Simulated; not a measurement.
# VO2Li, PBE0: a self-consistent calculation at fixed positions

Program: an electronic-structure code (development build), plane waves with its own PAW datasets. The cell matches entry 1529719 of the Crystallography Open Database, at 1.006 times its volume per atom.

## Input

Lengths are in Å, energies in eV and positions fractional. Keys for the starting density, mixing and convergence are left out.

```yaml
crystal:
  lattice:
    - [2.842735, 0.0, 0.0]
    - [-1.421368, 2.461887, 0.0]
    - [-1.421368, 0.820629, 4.933904]
  atoms:
    - { symbol: V, position: [0.5, 0.5, 0.5], spin: 2.0 }
    - { symbol: O, position: [0.2418, 0.7582, 0.7254], spin: 0.0 }
    - { symbol: O, position: [0.7582, 0.2418, 0.2746], spin: 0.0 }
    - { symbol: Li, position: [0.0, 0.0, 0.0], spin: 0.0 }
kpoints:
  mp_grid: { grid: [7, 7, 4], shift: [0, 0, 0] }
magnetization:
  spin_polarized: true
scf:
  occupations: { method: gaussian, width: 0.0584 }
hamiltonian:
  pseudopotentials: { kind: paw }
  xc: pbe0
basis:
  ecutwfc: 420
```

## Result

- Free energy: -4255.6164 eV per cell, -1063.9041 eV per atom (its zero depends on the PAW datasets)
- Energy extrapolated to zero smearing: -4255.6164 eV per cell
- Valence electrons: 28
- k-points at the start of the run: 60
- Spin: collinear
- Total spin moment of the cell: about 2.0 μB

Electrons near each atom are the smooth valence density's integral over a sphere (radii in Å: V 1.40, O 0.95, Li 1.40). The spheres may overlap, only waves up to 11 Å⁻¹ are summed, and the values aren't ionic charges. The spin moments are the program's own, from other spheres that don't overlap.

| Atom | Electrons | Spin moment, μB |
|---|---|---|
| V 1 | 13.20 | 1.51 |
| O 2 | 5.84 | 0.04 |
| O 3 | 5.84 | 0.04 |
| Li 4 | 3.33 | 0.00 |

Long-wave Fourier components of the smooth valence density, as its integral over the cell times exp(-iG·r), in electrons:

| h k l | d, Å | Re | Im |
|---|---|---|---|
| 0 0 1 | 4.934 | -9.96 | 0.00 |
| 0 0 2 | 2.467 | 1.41 | 0.00 |
| 0 1 0 | 2.429 | -4.88 | 0.00 |
| 1 0 0 | 2.429 | -4.88 | 0.00 |
| 1 -1 -1 | 2.429 | -4.88 | 0.00 |
| 0 1 1 | 2.336 | 1.01 | 0.00 |
| 1 -1 0 | 2.336 | 1.01 | 0.00 |
| 1 0 -1 | 2.336 | 1.01 | 0.00 |
| 0 1 -1 | 2.050 | 13.6 | 0.00 |
| 1 0 1 | 2.050 | 13.6 | 0.00 |
| 1 -1 -2 | 2.050 | 13.6 | 0.00 |
| 0 1 2 | 1.893 | -2.53 | 0.00 |
| 1 -1 1 | 1.893 | -2.53 | 0.00 |
| 1 0 -2 | 1.893 | -2.53 | 0.00 |

This state isn't known to be the ground state. A hybrid can settle in a wrong state on a partly filled d or f shell, so these values are doubtful.
